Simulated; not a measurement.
# Ba3Hg2Br2O5, PBEsol: a self-consistent calculation at fixed positions

Program: an electronic-structure code (development build), plane waves with its own PAW datasets. The cell is a known structure type with other elements put in, at an estimated volume. It was generated, and needn't be a real material.

## Input

Lengths are in Å, energies in eV and positions fractional. Keys for the starting density, mixing and convergence are left out.

```yaml
crystal:
  lattice:
    - [0.0, 4.33639, 0.0]
    - [4.33639, 0.0, 0.0]
    - [2.168195, 2.168195, -12.760201]
  atoms:
    - { symbol: Ba, position: [0.5, 0.5, 0.0] }
    - { symbol: Ba, position: [0.3386, 0.3386, 0.3228] }
    - { symbol: Ba, position: [0.6614, 0.6614, 0.6772] }
    - { symbol: Hg, position: [0.0822, 0.0822, 0.8356] }
    - { symbol: Hg, position: [0.9178, 0.9178, 0.1644] }
    - { symbol: Br, position: [0.2053, 0.2053, 0.5894] }
    - { symbol: Br, position: [0.7947, 0.7947, 0.4106] }
    - { symbol: O, position: [0.594, 0.094, 0.812] }
    - { symbol: O, position: [0.094, 0.594, 0.812] }
    - { symbol: O, position: [0.406, 0.906, 0.188] }
    - { symbol: O, position: [0.906, 0.406, 0.188] }
    - { symbol: O, position: [0.0, 0.0, 0.0] }
kpoints:
  mp_grid: { grid: [4, 4, 2], shift: [0.0, 0.0, 0.0] }
magnetization:
  spin_polarized: false
scf:
  occupations: { method: fermi_dirac }
  lower_state_search: "off"
hamiltonian:
  pseudopotentials: { kind: paw }
  xc: pbesol
basis:
  ecutwfc: 420
```

## Result

- Free energy: -53206.8313 eV per cell, -4433.9026 eV per atom (its zero depends on the PAW datasets)
- Energy extrapolated to zero smearing: -53206.7503 eV per cell
- Valence electrons: 114
- k-points at the start of the run: 14
- Spin: not polarised

Electrons near each atom are the smooth valence density's integral over a sphere (radii in Å: Ba 1.40, Hg 1.40, Br 1.40, O 0.95). The spheres may overlap, only waves up to 11 Å⁻¹ are summed, and the values aren't ionic charges.

| Atom | Electrons |
|---|---|
| Ba 1 | 7.28 |
| Ba 2 | 7.39 |
| Ba 3 | 7.39 |
| Hg 4 | 18.74 |
| Hg 5 | 18.74 |
| Br 6 | 6.13 |
| Br 7 | 6.13 |
| O 8 | 5.53 |
| O 9 | 5.53 |
| O 10 | 5.53 |
| O 11 | 5.53 |
| O 12 | 5.58 |

Long-wave Fourier components of the smooth valence density, as its integral over the cell times exp(-iG·r), in electrons:

| h k l | d, Å | Re | Im |
|---|---|---|---|
| 0 0 1 | 12.760 | 24.6 | 0.00 |
| 0 0 2 | 6.380 | -24.1 | 0.00 |
| 0 1 0 | 4.275 | 23.2 | 0.00 |
| 0 1 1 | 4.275 | 23.2 | 0.00 |
| 1 0 0 | 4.275 | 23.2 | 0.00 |
| 1 0 1 | 4.275 | 23.2 | 0.00 |
| 0 0 3 | 4.253 | -27.5 | 0.00 |
| 0 1 2 | 3.863 | 4.59 | 0.00 |
| 0 1 -1 | 3.863 | 4.59 | 0.00 |
| 1 0 2 | 3.863 | 4.59 | 0.00 |
| 1 0 -1 | 3.863 | 4.59 | 0.00 |
| 0 1 3 | 3.305 | -17.9 | 0.00 |
| 0 1 -2 | 3.305 | -17.9 | 0.00 |
| 1 0 3 | 3.305 | -17.9 | 0.00 |

This state isn't known to be the ground state.
